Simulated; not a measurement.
# S4Cr2Cu2, PBE with spin-orbit coupling: a self-consistent calculation at fixed positions

Program: an electronic-structure code (development build), plane waves with its own PAW datasets. The cell is a known structure type with other elements put in, at an estimated volume. It was generated, and needn't be a real material.

## Input

Lengths are in Å, energies in eV and positions fractional. Keys for the starting density, mixing and convergence are left out.

```yaml
crystal:
  lattice:
    - [0.0, 5.21342893, 0.0]
    - [5.21342893, 0.0, 0.0]
    - [2.60671446, 2.60671446, -5.11332197]
  atoms:
    - { symbol: S, position: [0.375, 0.395, 0.75] }
    - { symbol: S, position: [0.605, 0.125, 0.25] }
    - { symbol: S, position: [0.875, 0.855, 0.75] }
    - { symbol: S, position: [0.145, 0.625, 0.25] }
    - { symbol: Cr, position: [0.5, 0.5, 0.0], spin: 3, spin_axis: [0.0, 1.0, 0.0] }
    - { symbol: Cr, position: [0.25, 0.75, 0.5], spin: 3, spin_axis: [0.0, 1.0, 0.0] }
    - { symbol: Cu, position: [0.0, 0.0, 0.0], spin: 1, spin_axis: [0.0, 1.0, 0.0] }
    - { symbol: Cu, position: [0.75, 0.25, 0.5], spin: 1, spin_axis: [0.0, 1.0, 0.0] }
kpoints:
  mp_grid: { grid: [4, 4, 4], shift: [0.0, 0.0, 0.5] }
magnetization:
  noncollinear: true
  spin_orbit: true
scf:
  occupations: { method: fermi_dirac }
hamiltonian:
  pseudopotentials: { kind: paw_fr }
  xc: pbe
basis:
  ecutwfc: 420
```

## Result

- Free energy: -23618.0179 eV per cell, -2952.2522 eV per atom (its zero depends on the PAW datasets)
- Energy extrapolated to zero smearing: -23617.9489 eV per cell
- Valence electrons: 90
- k-points at the start of the run: 26
- Spin: spinor wavefunctions
- Total spin moment of the cell: about (0.0, 5.8, 0.0) μB

Electrons near each atom are the smooth valence density's integral over a sphere (radii in Å: S 1.32, Cr 1.40, Cu 1.40). The spheres may overlap, only waves up to 11 Å⁻¹ are summed, and the values aren't ionic charges. The spin moments are the program's own, under a smooth weight round each atom that overlaps its neighbours', so an atom can show some of a neighbour's spin and they needn't add up to the total.

| Atom | Electrons | Spin moment (x, y, z), μB |
|---|---|---|
| S 1 | 5.66 | 0.00, 0.10, 0.00 |
| S 2 | 5.66 | 0.00, 0.10, 0.00 |
| S 3 | 5.66 | 0.00, 0.10, 0.00 |
| S 4 | 5.66 | 0.00, 0.10, 0.00 |
| Cr 5 | 13.89 | -0.01, 2.41, 0.00 |
| Cr 6 | 13.89 | 0.01, 2.41, 0.00 |
| Cu 7 | 18.66 | 0.00, 0.03, 0.00 |
| Cu 8 | 18.66 | 0.00, 0.03, 0.00 |

Long-wave Fourier components of the smooth valence density, as the integral over the cell of the density times exp(-iG·r), in electrons:

| h k l | d, Å | Re | Im |
|---|---|---|---|
| 0 1 0 | 4.645 | 4.46 | -4.46 |
| 0 1 1 | 4.645 | 4.46 | 4.46 |
| 1 0 0 | 4.645 | 4.46 | 4.46 |
| 1 0 1 | 4.645 | 4.46 | -4.46 |
| 1 1 0 | 2.990 | 47.7 | 10.4 |
| 1 1 2 | 2.990 | 47.7 | -10.4 |
| 1 -1 1 | 2.990 | 47.7 | 10.4 |
| 1 -1 -1 | 2.990 | 47.7 | -10.4 |
| 0 1 2 | 2.853 | 5.61 | -5.61 |
| 0 1 -1 | 2.853 | 5.61 | 5.61 |
| 1 0 2 | 2.853 | 5.61 | 5.61 |
| 1 0 -1 | 2.853 | 5.61 | -5.61 |
| 0 2 1 | 2.607 | 36.3 | 0.00 |
| 2 0 1 | 2.607 | 36.3 | 0.00 |

This state isn't known to be the ground state.
